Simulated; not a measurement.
# O7Mg2P2, r2SCAN: a self-consistent calculation at fixed positions

Program: an electronic-structure code (development build), plane waves with its own PAW datasets. The cell is strained, with displaced atoms. It was generated, and needn't be a real material.

## Input

Lengths are in Å, energies in eV and positions fractional. Keys for the starting density, mixing and convergence are left out.

```yaml
crystal:
  lattice:
    - [3.227155, 4.118947, -0.007728]
    - [3.227757, -4.119419, 0.006746]
    - [1.09191, 0.007568, -4.362994]
  atoms:
    - { symbol: O, position: [0.00415, 0.004368, 0.988274] }
    - { symbol: O, position: [0.390518, 0.079601, 0.293086] }
    - { symbol: O, position: [0.918927, 0.614467, 0.714349] }
    - { symbol: O, position: [0.607357, 0.925812, 0.712205] }
    - { symbol: O, position: [0.078927, 0.39458, 0.284045] }
    - { symbol: Mg, position: [0.308056, 0.697568, 0.479735] }
    - { symbol: Mg, position: [0.695763, 0.305021, 0.507405] }
    - { symbol: P, position: [0.21754, 0.223242, 0.108002] }
    - { symbol: P, position: [0.792814, 0.784831, 0.894451] }
    - { symbol: O, position: [0.401712, 0.407779, 0.768087] }
    - { symbol: O, position: [0.593998, 0.594149, 0.217053] }
kpoints:
  mp_grid: { grid: [4, 4, 4], shift: [0.5, 0.0, 0.5] }
magnetization:
  spin_polarized: false
scf:
  occupations: { method: gaussian, width: 0.2622 }
  lower_state_search: "off"
hamiltonian:
  pseudopotentials: { kind: paw }
  xc: r2scan
basis:
  ecutwfc: 500
```

## Result

- Free energy: -9361.8211 eV per cell, -851.0746 eV per atom (its zero depends on the PAW datasets)
- Energy extrapolated to zero smearing: -9361.8211 eV per cell
- Valence electrons: 72
- k-points at the start of the run: 32
- Spin: not polarised

Electrons near each atom are the smooth valence density's integral over a sphere (radii in Å: O 0.95, Mg 1.40, P 1.39). The spheres may overlap, only waves up to 11 Å⁻¹ are summed, and the values aren't ionic charges.

| Atom | Electrons |
|---|---|
| O 1 | 6.09 |
| O 2 | 5.93 |
| O 3 | 6.01 |
| O 4 | 5.90 |
| O 5 | 5.99 |
| Mg 6 | 9.70 |
| Mg 7 | 9.68 |
| P 8 | 8.63 |
| P 9 | 9.01 |
| O 10 | 5.86 |
| O 11 | 5.88 |

Long-wave Fourier components of the smooth valence density, as its integral over the cell times exp(-iG·r), in electrons:

| h k l | d, Å | Re | Im |
|---|---|---|---|
| 0 1 0 | 4.987 | -6.97 | 0.01 |
| 1 0 0 | 4.983 | -7.09 | -0.21 |
| 0 0 1 | 4.363 | -10.0 | -0.12 |
| 1 -1 0 | 4.119 | 0.43 | 0.01 |
| 1 0 1 | 3.655 | 0.70 | 0.65 |
| 0 1 1 | 3.648 | 2.13 | 1.02 |
| 1 1 0 | 3.131 | 1.12 | -0.04 |
| 0 1 -1 | 3.011 | 13.2 | -0.57 |
| 1 0 -1 | 3.004 | 16.3 | -0.44 |
| 1 -1 1 | 3.000 | 21.5 | 1.12 |
| 1 -1 -1 | 2.990 | 19.7 | -0.69 |
| 1 1 1 | 2.899 | -19.1 | -0.45 |
| 1 -2 0 | 2.516 | 6.87 | -0.16 |
| 2 -1 0 | 2.514 | 8.17 | -0.52 |

This state isn't known to be the ground state.
